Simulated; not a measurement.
# K2MnCl6, PBE: a self-consistent calculation at fixed positions

Program: an electronic-structure code (development build), plane waves with its own PAW datasets. The cell is a known structure type with other elements put in, then strained and with its atoms displaced. It was generated, and needn't be a real material.

## Input

Lengths are in Å, energies in eV and positions fractional. Keys for the starting density, mixing and convergence are left out.

```yaml
crystal:
  lattice:
    - [-0.025952, 4.821913, 4.880191]
    - [4.865492, -0.01634, 4.870579]
    - [4.836551, 4.78336, 0.012601]
  atoms:
    - { symbol: K, position: [0.246107, 0.232755, 0.262285] }
    - { symbol: K, position: [0.705792, 0.777274, 0.781524] }
    - { symbol: Mn, position: [0.963513, 0.022286, 0.013975] }
    - { symbol: Cl, position: [0.78194, 0.196134, 0.244234] }
    - { symbol: Cl, position: [0.289197, 0.725603, 0.180854] }
    - { symbol: Cl, position: [0.251561, 0.738492, 0.732295] }
    - { symbol: Cl, position: [0.750824, 0.2637, 0.748604] }
    - { symbol: Cl, position: [0.269141, 0.247419, 0.737293] }
    - { symbol: Cl, position: [0.746951, 0.765445, 0.249398] }
kpoints:
  mp_grid: { grid: [3, 3, 3], shift: [0.0, 0.5, 0.5] }
magnetization:
  spin_polarized: false
scf:
  occupations: { method: fermi_dirac }
  lower_state_search: "off"
hamiltonian:
  pseudopotentials: { kind: paw }
  xc: pbe
basis:
  ecutwfc: 420
```

## Result

- Free energy: -13461.1625 eV per cell, -1495.6847 eV per atom (its zero depends on the PAW datasets)
- Energy extrapolated to zero smearing: -13460.9664 eV per cell
- Valence electrons: 75
- k-points at the start of the run: 14
- Spin: not polarised

Electrons near each atom are the smooth valence density's integral over a sphere (radii in Å: K 1.40, Mn 1.40, Cl 1.28). The spheres may overlap, only waves up to 11 Å⁻¹ are summed, and the values aren't ionic charges.

| Atom | Electrons |
|---|---|
| K 1 | 7.80 |
| K 2 | 7.83 |
| Mn 3 | 14.71 |
| Cl 4 | 6.36 |
| Cl 5 | 6.16 |
| Cl 6 | 6.12 |
| Cl 7 | 6.16 |
| Cl 8 | 6.13 |
| Cl 9 | 6.18 |

Long-wave Fourier components of the smooth valence density, as the integral over the cell of the density times exp(-iG·r), in electrons:

| h k l | d, Å | Re | Im |
|---|---|---|---|
| 1 0 0 | 5.626 | 9.86 | 2.53 |
| 0 1 0 | 5.611 | 15.8 | -1.47 |
| 1 1 1 | 5.586 | 14.7 | 0.40 |
| 0 0 1 | 5.567 | 15.4 | -0.59 |
| 1 1 0 | 4.869 | 9.63 | 0.57 |
| 0 1 1 | 4.864 | 9.42 | -0.97 |
| 1 0 1 | 4.811 | 9.56 | 0.18 |
| 1 2 1 | 3.442 | 13.7 | -3.15 |
| 1 0 -1 | 3.440 | 12.0 | 6.28 |
| 1 -1 0 | 3.440 | 13.4 | 9.73 |
| 2 1 1 | 3.430 | 13.5 | 5.44 |
| 0 1 -1 | 3.414 | 13.8 | 3.85 |
| 1 1 2 | 3.401 | 15.1 | -7.36 |
| 1 -1 -1 | 2.940 | 7.03 | 7.24 |

This state isn't known to be the ground state. Spin polarisation was switched off, and a magnetic state may lie much lower.
